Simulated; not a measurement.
# BaTiO3, a composed functional: a self-consistent calculation at fixed positions

Program: an electronic-structure code (development build), plane waves with its own PAW datasets. The cell is strained, with displaced atoms. It was generated, and needn't be a real material.

## Input

Lengths are in Å, energies in eV and positions fractional. Keys for the starting density, mixing and convergence are left out.

```yaml
crystal:
  lattice:
    - [4.092133, -0.040299, -0.077668]
    - [-0.040299, 4.03139, 0.000782]
    - [-0.078123, 0.000786, 4.119688]
  atoms:
    - { symbol: Ba, position: [0.984858, 0.998151, 0.005626] }
    - { symbol: Ti, position: [0.501634, 0.497299, 0.524447], spin: 1.0 }
    - { symbol: O, position: [0.567016, 0.509341, 0.968658] }
    - { symbol: O, position: [0.483478, 0.958552, 0.576995] }
    - { symbol: O, position: [0.021283, 0.544659, 0.561696] }
kpoints:
  mp_grid: { grid: [3, 3, 3], shift: [0, 0, 0] }
magnetization:
  spin_polarized: true
scf:
  occupations: { method: fermi_dirac }
hamiltonian:
  pseudopotentials: { kind: paw }
  xc: { exchange: pbe, correlation: pbe, exx: { coeff: 0.051 } }
basis:
  ecutwfc: 420
```

## Result

The hybrid ran on the mesh above. Its free energy and density were then corrected to a 5×5×5 mesh, by adding the change that a PBE run showed between the two meshes.

- Free energy: -10158.9737 eV per cell, -2031.7947 eV per atom (its zero depends on the PAW datasets)
- Valence electrons: 40
- k-points at the start of the run: 14
- Spin: collinear, with every site's spin moment under 0.01 μB

Electrons near each atom are the smooth valence density's integral over a sphere (radii in Å: Ba 1.40, Ti 1.40, O 0.95). The spheres may overlap, only waves up to 11 Å⁻¹ are summed, and the values aren't ionic charges.

| Atom | Electrons |
|---|---|
| Ba 1 | 7.44 |
| Ti 2 | 11.67 |
| O 3 | 5.71 |
| O 4 | 5.71 |
| O 5 | 5.68 |

Long-wave Fourier components of the smooth valence density, as its integral over the cell times exp(-iG·r), in electrons:

| h k l | d, Å | Re | Im |
|---|---|---|---|
| 0 0 1 | 4.117 | -7.55 | 6.67 |
| 1 0 0 | 4.089 | -8.08 | 1.50 |
| 0 1 0 | 4.031 | -8.49 | 3.04 |
| 1 0 -1 | 2.958 | 6.03 | 5.48 |
| 1 -1 0 | 2.900 | 5.52 | -1.42 |
| 0 1 -1 | 2.881 | 6.84 | -0.07 |
| 0 1 1 | 2.880 | 4.84 | -3.47 |
| 1 0 1 | 2.848 | 5.85 | 0.56 |
| 1 1 0 | 2.843 | 5.71 | -1.47 |
| 1 -1 -1 | 2.401 | 6.25 | 0.57 |
| 1 1 -1 | 2.369 | 5.33 | -0.31 |
| 1 -1 1 | 2.341 | 6.41 | -2.58 |
| 1 1 1 | 2.311 | 5.81 | -3.08 |
| 0 0 2 | 2.059 | 12.8 | -5.15 |

This state isn't known to be the ground state.
